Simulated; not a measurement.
# MoSn3, PBEsol: a self-consistent calculation at fixed positions

Program: an electronic-structure code (development build), plane waves with its own PAW datasets. The cell is a known structure type with other elements put in, at an estimated volume. It was generated, and needn't be a real material.

## Input

Lengths are in Å, energies in eV and positions fractional. Keys for the starting density, mixing and convergence are left out.

```yaml
crystal:
  lattice:
    - [4.424384, 0.0, 0.0]
    - [0.0, 4.424384, 0.0]
    - [0.0, 0.0, 4.424384]
  atoms:
    - { symbol: Mo, position: [0.0, 0.0, 0.0] }
    - { symbol: Sn, position: [0.0, 0.5, 0.5] }
    - { symbol: Sn, position: [0.5, 0.0, 0.5] }
    - { symbol: Sn, position: [0.5, 0.5, 0.0] }
kpoints:
  mp_grid: { grid: [4, 4, 4], shift: [0.0, 0.0, 0.0] }
magnetization:
  spin_polarized: false
scf:
  occupations: { method: gaussian, width: 0.0604 }
  lower_state_search: "off"
hamiltonian:
  pseudopotentials: { kind: paw }
  xc: pbesol
basis:
  ecutwfc: 420
```

## Result

- Free energy: -22744.3587 eV per cell, -5686.0897 eV per atom (its zero depends on the PAW datasets)
- Energy extrapolated to zero smearing: -22744.3570 eV per cell
- Valence electrons: 56
- k-points at the start of the run: 10
- Spin: not polarised

Electrons near each atom are the smooth valence density's integral over a sphere (radii in Å: Mo 1.40, Sn 1.40). The spheres may overlap, only waves up to 11 Å⁻¹ are summed, and the values aren't ionic charges.

| Atom | Electrons |
|---|---|
| Mo 1 | 12.41 |
| Sn 2 | 12.29 |
| Sn 3 | 12.29 |
| Sn 4 | 12.29 |

Long-wave Fourier components of the smooth valence density, as its integral over the cell times exp(-iG·r), in electrons:

| h k l | d, Å | Re | Im |
|---|---|---|---|
| 0 0 1 | 4.424 | -0.10 | 0.00 |
| 0 1 0 | 4.424 | -0.10 | 0.00 |
| 1 0 0 | 4.424 | -0.10 | 0.00 |
| 0 1 1 | 3.128 | -0.42 | 0.00 |
| 0 1 -1 | 3.128 | -0.42 | 0.00 |
| 1 0 1 | 3.128 | -0.42 | 0.00 |
| 1 0 -1 | 3.128 | -0.42 | 0.00 |
| 1 1 0 | 3.128 | -0.42 | 0.00 |
| 1 -1 0 | 3.128 | -0.42 | 0.00 |
| 1 1 1 | 2.554 | 27.2 | 0.00 |
| 1 1 -1 | 2.554 | 27.2 | 0.00 |
| 1 -1 1 | 2.554 | 27.2 | 0.00 |
| 1 -1 -1 | 2.554 | 27.2 | 0.00 |
| 0 0 2 | 2.212 | 22.9 | 0.00 |

This state isn't known to be the ground state.
